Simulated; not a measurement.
# Rb2Ga14, r2SCAN: a self-consistent calculation at fixed positions

Program: an electronic-structure code (development build), plane waves with its own PAW datasets. The cell is a known structure type with other elements put in, at an estimated volume, with no exact symmetry. It was generated, and needn't be a real material.

## Input

Lengths are in Å, energies in eV and positions fractional. Keys for the starting density, mixing and convergence are left out.

```yaml
crystal:
  lattice:
    - [6.49427563, -0.18337027, -0.01553613]
    - [-3.40594055, 5.76002047, -0.04864032]
    - [-3.32247934, 1.88718294, 9.05697467]
  atoms:
    - { symbol: Rb, position: [0.215013, 0.799194, 0.596296] }
    - { symbol: Rb, position: [0.789915, 0.175889, 0.403875] }
    - { symbol: Ga, position: [0.199152, 0.873062, 0.928965] }
    - { symbol: Ga, position: [0.187633, 0.441794, 0.939373] }
    - { symbol: Ga, position: [0.552524, 0.765821, 0.927293] }
    - { symbol: Ga, position: [0.79515, 0.174763, 0.04502] }
    - { symbol: Ga, position: [0.397756, 0.150123, 0.070773] }
    - { symbol: Ga, position: [0.815879, 0.581731, 0.047141] }
    - { symbol: Ga, position: [0.463295, 0.554587, 0.367635] }
    - { symbol: Ga, position: [0.582625, 0.480183, 0.645676] }
    - { symbol: Ga, position: [0.210205, 0.777329, 0.243414] }
    - { symbol: Ga, position: [0.202674, 0.186546, 0.222205] }
    - { symbol: Ga, position: [0.799651, 0.769842, 0.234935] }
    - { symbol: Ga, position: [0.757361, 0.212812, 0.779689] }
    - { symbol: Ga, position: [0.19449, 0.258905, 0.758266] }
    - { symbol: Ga, position: [0.784814, 0.803963, 0.762929] }
kpoints:
  mp_grid: { grid: [4, 3, 2], shift: [0.0, 0.5, 0.5] }
magnetization:
  spin_polarized: false
scf:
  occupations: { method: fermi_dirac }
  lower_state_search: "off"
hamiltonian:
  pseudopotentials: { kind: paw }
  xc: r2scan
basis:
  ecutwfc: 500
```

## Result

- Free energy: -59620.0042 eV per cell, -3726.2503 eV per atom (its zero depends on the PAW datasets)
- Energy extrapolated to zero smearing: -59619.9589 eV per cell
- Valence electrons: 200
- k-points at the start of the run: 12
- Spin: not polarised

Electrons near each atom are the smooth valence density's integral over a sphere (radii in Å: Rb 1.40, Ga 1.40). The spheres may overlap, only waves up to 11 Å⁻¹ are summed, and the values aren't ionic charges.

| Atom | Electrons |
|---|---|
| Rb 1 | 7.50 |
| Rb 2 | 7.49 |
| Ga 3 | 12.31 |
| Ga 4 | 12.38 |
| Ga 5 | 12.40 |
| Ga 6 | 12.24 |
| Ga 7 | 12.44 |
| Ga 8 | 12.24 |
| Ga 9 | 12.10 |
| Ga 10 | 12.25 |
| Ga 11 | 12.18 |
| Ga 12 | 12.18 |
| Ga 13 | 12.14 |
| Ga 14 | 12.19 |
| Ga 15 | 12.10 |
| Ga 16 | 12.27 |

Long-wave Fourier components of the smooth valence density, as the integral over the cell of the density times exp(-iG·r), in electrons:

| h k l | d, Å | Re | Im |
|---|---|---|---|
| 0 0 1 | 9.066 | 47.3 | 3.65 |
| 1 -1 -1 | 5.638 | 2.77 | -2.21 |
| 0 1 0 | 5.565 | -3.08 | 4.82 |
| 1 0 0 | 5.372 | -5.63 | 0.57 |
| 1 -1 0 | 5.322 | 21.0 | -1.09 |
| 0 1 1 | 5.188 | 20.0 | -8.01 |
| 1 0 -1 | 5.122 | 20.7 | -0.05 |
| 0 0 2 | 4.533 | -16.7 | 4.72 |
| 0 1 -1 | 4.395 | 2.86 | 1.85 |
| 1 -1 -2 | 4.388 | 4.77 | 2.51 |
| 1 0 1 | 4.244 | -2.33 | -4.47 |
| 1 -1 1 | 3.969 | -22.8 | -2.84 |
| 1 0 -2 | 3.895 | -18.9 | 1.93 |
| 0 1 2 | 3.883 | -20.9 | -3.58 |

This state isn't known to be the ground state.
